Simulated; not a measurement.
# Ru5Gd, a composed functional: a self-consistent calculation at fixed positions

Program: an electronic-structure code (development build), plane waves with its own PAW datasets. The cell is a known structure type with other elements put in, at an estimated volume. It was generated, and needn't be a real material.

## Input

Lengths are in Å, energies in eV and positions fractional. Keys for the starting density, mixing and convergence are left out.

```yaml
crystal:
  lattice:
    - [5.16382944, 0.0, 0.0]
    - [-2.58191423, 4.47201173, 0.0]
    - [0.0, 0.0, 4.15292642]
  atoms:
    - { symbol: Ru, position: [0.5, 0.0, 0.5], spin: 2.0 }
    - { symbol: Ru, position: [0.5, 0.5, 0.5], spin: -2.0 }
    - { symbol: Ru, position: [0.0, 0.5, 0.5], spin: 2.0 }
    - { symbol: Ru, position: [0.3333, 0.6667, 0.0], spin: -2.0 }
    - { symbol: Ru, position: [0.6666, 0.3333, 0.0], spin: 2.0 }
    - { symbol: Gd, position: [0.0, 0.0, 0.0], spin: -7.0 }
kpoints:
  mp_grid: { grid: [2, 2, 3], shift: [0, 0, 0] }
magnetization:
  spin_polarized: true
scf:
  occupations: { method: fermi_dirac }
hamiltonian:
  pseudopotentials: { kind: paw }
  xc:
    exchange: pbe
    correlation: pbe
    exx: { coeff: 0.447, omega: 0.232 }
basis:
  ecutwfc: 420
```

## Result

The hybrid ran on the mesh above. Its free energy and density were then corrected to a 4×4×4 mesh, by adding the change that a PBE run showed between the two meshes.

- Free energy: -38747.2420 eV per cell, -6457.8737 eV per atom (its zero depends on the PAW datasets)
- Valence electrons: 98
- k-points at the start of the run: 8
- Spin: collinear
- Total spin moment of the cell: about -2.4 μB

Electrons near each atom are the smooth valence density's integral over a sphere (radii in Å: Ru 1.40, Gd 1.40). The spheres may overlap, only waves up to 11 Å⁻¹ are summed, and the values aren't ionic charges. The spin moments are the program's own, from other spheres that don't overlap.

| Atom | Electrons | Spin moment, μB |
|---|---|---|
| Ru 1 | 15.55 | 1.52 |
| Ru 2 | 15.54 | 1.52 |
| Ru 3 | 15.54 | 1.52 |
| Ru 4 | 15.50 | 1.81 |
| Ru 5 | 15.50 | 1.81 |
| Gd 6 | 15.71 | -7.18 |

Long-wave Fourier components of the smooth valence density, as its integral over the cell times exp(-iG·r), in electrons:

| h k l | d, Å | Re | Im |
|---|---|---|---|
| 0 1 0 | 4.472 | -11.6 | 0.00 |
| 1 0 0 | 4.472 | -11.6 | 0.00 |
| 1 -1 0 | 4.472 | -11.6 | 0.00 |
| 0 0 1 | 4.153 | 0.92 | 0.00 |
| 0 1 1 | 3.043 | 10.5 | 0.00 |
| 0 1 -1 | 3.043 | 10.5 | 0.00 |
| 1 0 1 | 3.043 | 10.5 | 0.00 |
| 1 0 -1 | 3.043 | 10.5 | 0.00 |
| 1 -1 1 | 3.043 | 10.5 | 0.00 |
| 1 -1 -1 | 3.043 | 10.5 | 0.00 |
| 1 1 0 | 2.582 | 17.1 | 0.01 |
| 1 -2 0 | 2.582 | 17.1 | 0.01 |
| 2 -1 0 | 2.582 | 17.1 | 0.01 |
| 0 2 0 | 2.236 | 21.2 | 0.00 |

This state isn't known to be the ground state.
